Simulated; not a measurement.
# Pt2Si2, a composed functional: a self-consistent calculation at fixed positions

Program: an electronic-structure code (development build), plane waves with its own PAW datasets. The cell is a crystal's, with a point defect. It was generated, and needn't be a real material.

## Input

Lengths are in Å, energies in eV and positions fractional. Keys for the starting density, mixing and convergence are left out.

```yaml
crystal:
  lattice:
    - [0.003082, 4.089837, -0.002268]
    - [4.091416, 0.003082, 0.001593]
    - [2.045363, 2.049145, -4.855743]
  atoms:
    - { symbol: Pt, position: [0.747483, 0.249772, 0.508091] }
    - { symbol: Pt, position: [0.230284, 0.738816, 0.521369] }
    - { symbol: Si, position: [0.399841, 0.386074, 0.231012] }
    - { symbol: Si, position: [0.608699, 0.606675, 0.768767] }
kpoints:
  mp_grid: { grid: [5, 5, 4], shift: [0.0, 0.0, 0.5] }
magnetization:
  spin_polarized: false
scf:
  occupations: { method: fermi_dirac }
  lower_state_search: "off"
hamiltonian:
  pseudopotentials: { kind: paw }
  xc: { exchange: pbe, correlation: vwn5 }
basis:
  ecutwfc: 420
```

## Result

- Free energy: -26532.5179 eV per cell, -6633.1295 eV per atom (its zero depends on the PAW datasets)
- Energy extrapolated to zero smearing: -26532.4815 eV per cell
- Valence electrons: 44
- k-points at the start of the run: 50
- Spin: not polarised

Electrons near each atom are the smooth valence density's integral over a sphere (radii in Å: Pt 1.40, Si 1.40). The spheres may overlap, only waves up to 11 Å⁻¹ are summed, and the values aren't ionic charges.

| Atom | Electrons |
|---|---|
| Pt 1 | 17.20 |
| Pt 2 | 17.20 |
| Si 3 | 3.71 |
| Si 4 | 3.97 |

Long-wave Fourier components of the smooth valence density, as its integral over the cell times exp(-iG·r), in electrons:

| h k l | d, Å | Re | Im |
|---|---|---|---|
| 0 0 1 | 4.855 | -28.5 | 2.72 |
| 0 1 0 | 3.772 | -3.59 | -0.09 |
| 1 0 1 | 3.771 | -2.75 | 0.06 |
| 0 1 1 | 3.769 | -2.72 | -0.05 |
| 1 0 0 | 3.768 | -1.37 | 0.17 |
| 1 1 1 | 2.895 | -19.0 | -0.28 |
| 1 -1 0 | 2.890 | -19.0 | -0.83 |
| 1 0 2 | 2.539 | 0.19 | 0.02 |
| 0 1 -1 | 2.539 | 2.03 | 0.21 |
| 0 1 2 | 2.538 | 1.58 | -0.13 |
| 1 0 -1 | 2.537 | -1.09 | -0.29 |
| 1 1 2 | 2.487 | 17.7 | -1.39 |
| 1 1 0 | 2.486 | 17.8 | 1.85 |
| 1 -1 1 | 2.485 | 17.8 | -1.02 |

This state isn't known to be the ground state.
